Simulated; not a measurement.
# MoCs2F6, r2SCAN +U with spin-orbit coupling: a self-consistent calculation at fixed positions

Program: an electronic-structure code (development build), plane waves with its own PAW datasets. The cell is a known structure type with other elements put in, at an estimated volume. It was generated, and needn't be a real material.

## Input

Lengths are in Å, energies in eV and positions fractional. Keys for the starting density, mixing and convergence are left out.

```yaml
crystal:
  lattice:
    - [0.0, 4.53937445, 4.53937445]
    - [4.53937445, 0.0, 4.53937445]
    - [4.53937445, 4.53937445, 0.0]
  atoms:
    - { symbol: Mo, position: [0.0, 0.0, 0.0] }
    - { symbol: Cs, position: [0.25, 0.25, 0.25] }
    - { symbol: Cs, position: [0.75, 0.75, 0.75] }
    - { symbol: F, position: [0.782817112, 0.217182888, 0.217182888] }
    - { symbol: F, position: [0.217182888, 0.782817112, 0.782817112] }
    - { symbol: F, position: [0.217182888, 0.782817112, 0.217182888] }
    - { symbol: F, position: [0.782817112, 0.217182888, 0.782817112] }
    - { symbol: F, position: [0.217182888, 0.217182888, 0.782817112] }
    - { symbol: F, position: [0.782817112, 0.782817112, 0.217182888] }
kpoints:
  mp_grid: { grid: [4, 4, 4], shift: [0.0, 0.0, 0.0] }
magnetization:
  noncollinear: true
  spin_orbit: true
scf:
  occupations: { method: fermi_dirac, width: 0.0371 }
hamiltonian:
  pseudopotentials: { kind: paw_fr }
  xc: r2scan
  hubbard:
    projectors: all-electron-ortho-atomic
    sites: [{ species: Mo, l: d, u_eff: 3.3 }]
basis:
  ecutwfc: 500
```

## Result

- Free energy: -21171.9108 eV per cell, -2352.4345 eV per atom (its zero depends on the PAW datasets)
- Energy extrapolated to zero smearing: -21171.9108 eV per cell
- Valence electrons: 74
- k-points at the start of the run: 36 (the crystal's symmetry wasn't imposed)
- Spin: spinor wavefunctions, with every site's spin moment under 0.01 μB

Electrons near each atom are the smooth valence density's integral over a sphere (radii in Å: Mo 1.40, Cs 1.40, F 0.96). The spheres may overlap, only waves up to 11 Å⁻¹ are summed, and the values aren't ionic charges.

| Atom | Electrons |
|---|---|
| Mo 1 | 13.02 |
| Cs 2 | 6.69 |
| Cs 3 | 6.69 |
| F 4 | 6.75 |
| F 5 | 6.75 |
| F 6 | 6.74 |
| F 7 | 6.74 |
| F 8 | 6.75 |
| F 9 | 6.75 |

Eigenvalues of the Hubbard occupation matrices (spin and orbital together):

- Mo 1 4d: 0.19 0.19 0.19 0.19 0.28 0.28 0.28 0.28 0.98 0.98

Long-wave Fourier components of the smooth valence density, as its integral over the cell times exp(-iG·r), in electrons:

| h k l | d, Å | Re | Im |
|---|---|---|---|
| 0 0 1 | 5.242 | 18.8 | 0.00 |
| 0 1 0 | 5.242 | 18.8 | 0.00 |
| 1 0 0 | 5.242 | 18.8 | 0.00 |
| 1 1 1 | 5.242 | 18.8 | 0.00 |
| 0 1 1 | 4.539 | 13.3 | 0.00 |
| 1 0 1 | 4.539 | 13.4 | 0.00 |
| 1 1 0 | 4.539 | 13.3 | 0.00 |
| 0 1 -1 | 3.210 | 5.30 | 0.00 |
| 1 0 -1 | 3.210 | 5.26 | 0.00 |
| 1 1 2 | 3.210 | 5.30 | 0.00 |
| 1 2 1 | 3.210 | 5.26 | 0.00 |
| 1 -1 0 | 3.210 | 5.30 | 0.00 |
| 2 1 1 | 3.210 | 5.30 | 0.00 |
| 0 1 2 | 2.737 | 5.00 | 0.00 |

A later search on this cell and these settings reached a state 143 meV per atom lower, so the state above isn't the ground state.
